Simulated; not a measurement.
# TeNCa3, a composed functional: a self-consistent calculation at fixed positions

Program: an electronic-structure code (development build), plane waves with its own PAW datasets. The cell is a known structure type with other elements put in, at an estimated volume. It was generated, and needn't be a real material.

## Input

Lengths are in Å, energies in eV and positions fractional. Keys for the starting density, mixing and convergence are left out.

```yaml
crystal:
  lattice:
    - [4.971552, 0.0, 0.0]
    - [0.0, 4.971552, 0.0]
    - [0.0, 0.0, 4.971552]
  atoms:
    - { symbol: Te, position: [0.5, 0.5, 0.5] }
    - { symbol: "N", position: [0.0, 0.0, 0.0] }
    - { symbol: Ca, position: [0.0, 0.5, 0.5] }
    - { symbol: Ca, position: [0.5, 0.0, 0.5] }
    - { symbol: Ca, position: [0.5, 0.5, 0.0] }
kpoints:
  mp_grid: { grid: [4, 4, 4], shift: [0.5, 0.5, 0.5] }
magnetization:
  spin_polarized: false
scf:
  occupations: { method: fermi_dirac, width: 0.0856 }
  lower_state_search: "off"
hamiltonian:
  pseudopotentials: { kind: paw }
  xc: { exchange: r2scan, correlation: pbesol }
basis:
  ecutwfc: 500
```

## Result

- Free energy: -12859.0269 eV per cell, -2571.8054 eV per atom (its zero depends on the PAW datasets)
- Energy extrapolated to zero smearing: -12858.9882 eV per cell
- Valence electrons: 51
- k-points at the start of the run: 4
- Spin: not polarised

Electrons near each atom are the smooth valence density's integral over a sphere (radii in Å: Te 1.40, N 1.02, Ca 1.40). The spheres may overlap, only waves up to 11 Å⁻¹ are summed, and the values aren't ionic charges.

| Atom | Electrons |
|---|---|
| Te 1 | 15.05 |
| N 2 | 4.29 |
| Ca 3 | 8.83 |
| Ca 4 | 8.83 |
| Ca 5 | 8.83 |

Long-wave Fourier components of the smooth valence density, as its integral over the cell times exp(-iG·r), in electrons:

| h k l | d, Å | Re | Im |
|---|---|---|---|
| 0 0 1 | 4.972 | -16.1 | 0.00 |
| 0 1 0 | 4.972 | -16.1 | 0.00 |
| 1 0 0 | 4.972 | -16.1 | 0.00 |
| 0 1 1 | 3.515 | 8.50 | 0.00 |
| 0 1 -1 | 3.515 | 8.50 | 0.00 |
| 1 0 1 | 3.515 | 8.50 | 0.00 |
| 1 0 -1 | 3.515 | 8.50 | 0.00 |
| 1 1 0 | 3.515 | 8.50 | 0.00 |
| 1 -1 0 | 3.515 | 8.50 | 0.00 |
| 1 1 1 | 2.870 | 10.4 | 0.00 |
| 1 1 -1 | 2.870 | 10.4 | 0.00 |
| 1 -1 1 | 2.870 | 10.4 | 0.00 |
| 1 -1 -1 | 2.870 | 10.4 | 0.00 |
| 0 0 2 | 2.486 | 24.6 | 0.00 |

This state isn't known to be the ground state.
